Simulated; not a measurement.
# Ni4Si2O8, PBE: a self-consistent calculation at fixed positions

Program: an electronic-structure code (development build), plane waves with its own PAW datasets. The cell matches entry 1529933 of the Crystallography Open Database, at 0.989 times its volume per atom.

## Input

Lengths are in Å, energies in eV and positions fractional. Keys for the starting density, mixing and convergence are left out.

```yaml
crystal:
  lattice:
    - [0.0, 3.9773341, 3.9773341]
    - [3.9773341, 0.0, 3.9773341]
    - [3.9773341, 3.9773341, 0.0]
  atoms:
    - { symbol: Ni, position: [0.5, 0.5, 0.5] }
    - { symbol: Ni, position: [0.0, 0.5, 0.5] }
    - { symbol: Ni, position: [0.5, 0.5, 0.0] }
    - { symbol: Ni, position: [0.5, 0.0, 0.5] }
    - { symbol: Si, position: [0.125, 0.125, 0.125] }
    - { symbol: Si, position: [0.875, 0.875, 0.875] }
    - { symbol: O, position: [0.2434, 0.2434, 0.2434] }
    - { symbol: O, position: [0.2302, 0.7566, 0.7566] }
    - { symbol: O, position: [0.2434, 0.2434, 0.7698] }
    - { symbol: O, position: [0.7566, 0.2302, 0.7566] }
    - { symbol: O, position: [0.7698, 0.2434, 0.2434] }
    - { symbol: O, position: [0.7566, 0.7566, 0.7566] }
    - { symbol: O, position: [0.2434, 0.7698, 0.2434] }
    - { symbol: O, position: [0.7566, 0.7566, 0.2302] }
kpoints:
  mp_grid: { grid: [4, 4, 4], shift: [0.0, 0.0, 0.0] }
magnetization:
  spin_polarized: true
scf:
  occupations: { method: fermi_dirac }
hamiltonian:
  pseudopotentials: { kind: paw }
  xc: pbe
basis:
  ecutwfc: 420
```

## Result

- Free energy: -29170.7794 eV per cell, -2083.6271 eV per atom (its zero depends on the PAW datasets)
- Energy extrapolated to zero smearing: -29170.7773 eV per cell
- Valence electrons: 128
- k-points at the start of the run: 36 (the crystal's symmetry wasn't imposed)
- Spin: collinear
- Total spin moment of the cell: about 8.0 μB

Electrons near each atom are the smooth valence density's integral over a sphere (radii in Å: Ni 1.38, Si 1.40, O 0.95). The spheres may overlap, only waves up to 11 Å⁻¹ are summed, and the values aren't ionic charges. The spin moments are the program's own, from other spheres that don't overlap.

| Atom | Electrons | Spin moment, μB |
|---|---|---|
| Ni 1 | 17.83 | 1.56 |
| Ni 2 | 17.83 | 1.56 |
| Ni 3 | 17.83 | 1.56 |
| Ni 4 | 17.83 | 1.56 |
| Si 5 | 7.22 | 0.01 |
| Si 6 | 7.22 | 0.01 |
| O 7 | 5.88 | 0.16 |
| O 8 | 5.88 | 0.16 |
| O 9 | 5.88 | 0.16 |
| O 10 | 5.88 | 0.16 |
| O 11 | 5.88 | 0.16 |
| O 12 | 5.88 | 0.16 |
| O 13 | 5.88 | 0.16 |
| O 14 | 5.88 | 0.16 |

Long-wave Fourier components of the smooth valence density, as its integral over the cell times exp(-iG·r), in electrons:

| h k l | d, Å | Re | Im |
|---|---|---|---|
| 0 0 1 | 4.593 | -25.6 | 0.00 |
| 0 1 0 | 4.593 | -25.6 | 0.00 |
| 1 0 0 | 4.593 | -25.6 | 0.00 |
| 1 1 1 | 4.593 | 25.6 | 0.00 |
| 0 1 -1 | 2.812 | 1.71 | 0.00 |
| 1 0 -1 | 2.812 | 1.71 | 0.00 |
| 1 1 2 | 2.812 | -1.71 | 0.00 |
| 1 2 1 | 2.812 | -1.71 | 0.00 |
| 1 -1 0 | 2.812 | 1.71 | 0.00 |
| 2 1 1 | 2.812 | -1.71 | 0.00 |
| 0 1 2 | 2.398 | -25.2 | 0.00 |
| 0 2 1 | 2.398 | -25.2 | 0.00 |
| 1 0 2 | 2.398 | -25.2 | 0.00 |
| 1 2 2 | 2.398 | -25.2 | 0.00 |

This state isn't known to be the ground state.
